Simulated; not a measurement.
# O3Mn2Sb2, r2SCAN: a self-consistent calculation at fixed positions

Program: an electronic-structure code (development build), plane waves with its own PAW datasets. The cell is a known structure type with other elements put in, at an estimated volume. It was generated, and needn't be a real material.

## Input

Lengths are in Å, energies in eV and positions fractional. Keys for the starting density, mixing and convergence are left out.

```yaml
crystal:
  lattice:
    - [2.67456106, 1.54415919, 4.25689708]
    - [-2.67456106, 1.54415919, 4.25689708]
    - [0.0, -3.08831738, 4.25689708]
  atoms:
    - { symbol: O, position: [0.0, 0.0, 0.5] }
    - { symbol: O, position: [0.5, 0.0, 0.0] }
    - { symbol: O, position: [0.0, 0.5, 0.0] }
    - { symbol: Mn, position: [0.24013, 0.24013, 0.24013] }
    - { symbol: Mn, position: [0.75987, 0.75987, 0.75987] }
    - { symbol: Sb, position: [0.0, 0.0, 0.0] }
    - { symbol: Sb, position: [0.5, 0.5, 0.5] }
kpoints:
  mp_grid: { grid: [4, 4, 4], shift: [0.5, 0.5, 0.5] }
magnetization:
  spin_polarized: false
scf:
  occupations: { method: fermi_dirac }
  lower_state_search: "off"
hamiltonian:
  pseudopotentials: { kind: paw }
  xc: r2scan
basis:
  ecutwfc: 500
```

## Result

- Free energy: -22504.1009 eV per cell, -3214.8716 eV per atom (its zero depends on the PAW datasets)
- Energy extrapolated to zero smearing: -22503.9645 eV per cell
- Valence electrons: 78
- k-points at the start of the run: 10
- Spin: not polarised

Electrons near each atom are the smooth valence density's integral over a sphere (radii in Å: O 0.95, Mn 1.40, Sb 1.40). The spheres may overlap, only waves up to 11 Å⁻¹ are summed, and the values aren't ionic charges.

| Atom | Electrons |
|---|---|
| O 1 | 5.77 |
| O 2 | 5.77 |
| O 3 | 5.77 |
| Mn 4 | 15.53 |
| Mn 5 | 15.53 |
| Sb 6 | 12.78 |
| Sb 7 | 12.81 |

Long-wave Fourier components of the smooth valence density, as its integral over the cell times exp(-iG·r), in electrons:

| h k l | d, Å | Re | Im |
|---|---|---|---|
| 0 0 1 | 4.355 | 6.68 | 0.00 |
| 0 1 0 | 4.355 | 6.68 | 0.00 |
| 1 0 0 | 4.355 | 6.68 | 0.00 |
| 1 1 1 | 4.257 | -19.9 | 0.00 |
| 0 1 1 | 3.750 | -7.38 | 0.00 |
| 1 0 1 | 3.750 | -7.38 | 0.00 |
| 1 1 0 | 3.750 | -7.38 | 0.00 |
| 0 1 -1 | 2.675 | 31.1 | 0.00 |
| 1 0 -1 | 2.675 | 31.1 | 0.00 |
| 1 -1 0 | 2.675 | 31.1 | 0.00 |
| 1 1 2 | 2.629 | 29.9 | 0.00 |
| 1 2 1 | 2.629 | 29.9 | 0.00 |
| 2 1 1 | 2.629 | 29.9 | 0.00 |
| 1 1 -1 | 2.279 | -9.79 | 0.00 |

This state isn't known to be the ground state.
